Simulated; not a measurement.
# Hg2K2O2, r2SCANh: a self-consistent calculation at fixed positions

Program: an electronic-structure code (development build), plane waves with its own PAW datasets. The cell is a known structure type with other elements put in, at an estimated volume. It was generated, and needn't be a real material.

## Input

Lengths are in Å, energies in eV and positions fractional. Keys for the starting density, mixing and convergence are left out.

```yaml
crystal:
  lattice:
    - [0.0, 3.582295, 0.0]
    - [6.366217, -1.791148, 0.0]
    - [1.766237, 0.0, -5.962716]
  atoms:
    - { symbol: Hg, position: [0.362, 0.724, 0.851] }
    - { symbol: Hg, position: [0.638, 0.276, 0.149] }
    - { symbol: K, position: [0.128, 0.256, 0.654] }
    - { symbol: K, position: [0.872, 0.744, 0.346] }
    - { symbol: O, position: [0.748, 0.496, 0.76] }
    - { symbol: O, position: [0.252, 0.504, 0.24] }
kpoints:
  mp_grid: { grid: [4, 2, 2], shift: [0, 0, 0] }
magnetization:
  spin_polarized: false
scf:
  occupations: { method: fermi_dirac, width: 0.0193 }
hamiltonian:
  pseudopotentials: { kind: paw }
  xc: r2scanh
basis:
  ecutwfc: 500
```

## Result

The hybrid ran on the mesh above. Its free energy and density were then corrected to a 5×3×3 mesh, by adding the change that an r2SCAN run showed between the two meshes.

- Free energy: -31873.3219 eV per cell, -5312.2203 eV per atom (its zero depends on the PAW datasets)
- Valence electrons: 70
- k-points at the start of the run: 12
- Spin: not polarised

Electrons near each atom are the smooth valence density's integral over a sphere (radii in Å: Hg 1.40, K 1.40, O 0.95). The spheres may overlap, only waves up to 11 Å⁻¹ are summed, and the values aren't ionic charges.

| Atom | Electrons |
|---|---|
| Hg 1 | 18.45 |
| Hg 2 | 18.45 |
| K 3 | 7.90 |
| K 4 | 7.90 |
| O 5 | 5.52 |
| O 6 | 5.52 |

Long-wave Fourier components of the smooth valence density, as its integral over the cell times exp(-iG·r), in electrons:

| h k l | d, Å | Re | Im |
|---|---|---|---|
| 0 1 0 | 6.104 | -17.8 | 0.00 |
| 0 0 1 | 5.963 | 13.0 | 0.00 |
| 0 1 1 | 5.041 | -18.2 | 0.00 |
| 0 1 -1 | 3.764 | 10.1 | 0.00 |
| 1 0 0 | 3.437 | -10.2 | 0.00 |
| 1 -1 0 | 3.437 | -10.2 | 0.00 |
| 0 2 1 | 3.097 | -2.71 | 0.00 |
| 1 0 1 | 3.087 | -1.28 | 0.00 |
| 1 -1 -1 | 3.087 | -1.29 | 0.00 |
| 0 2 0 | 3.052 | -25.2 | 0.00 |
| 0 1 2 | 3.041 | -23.0 | 0.00 |
| 0 0 2 | 2.981 | -20.1 | 0.00 |
| 1 0 -1 | 2.880 | -25.0 | 0.00 |
| 1 -1 1 | 2.880 | -25.0 | 0.00 |

This state isn't known to be the ground state.
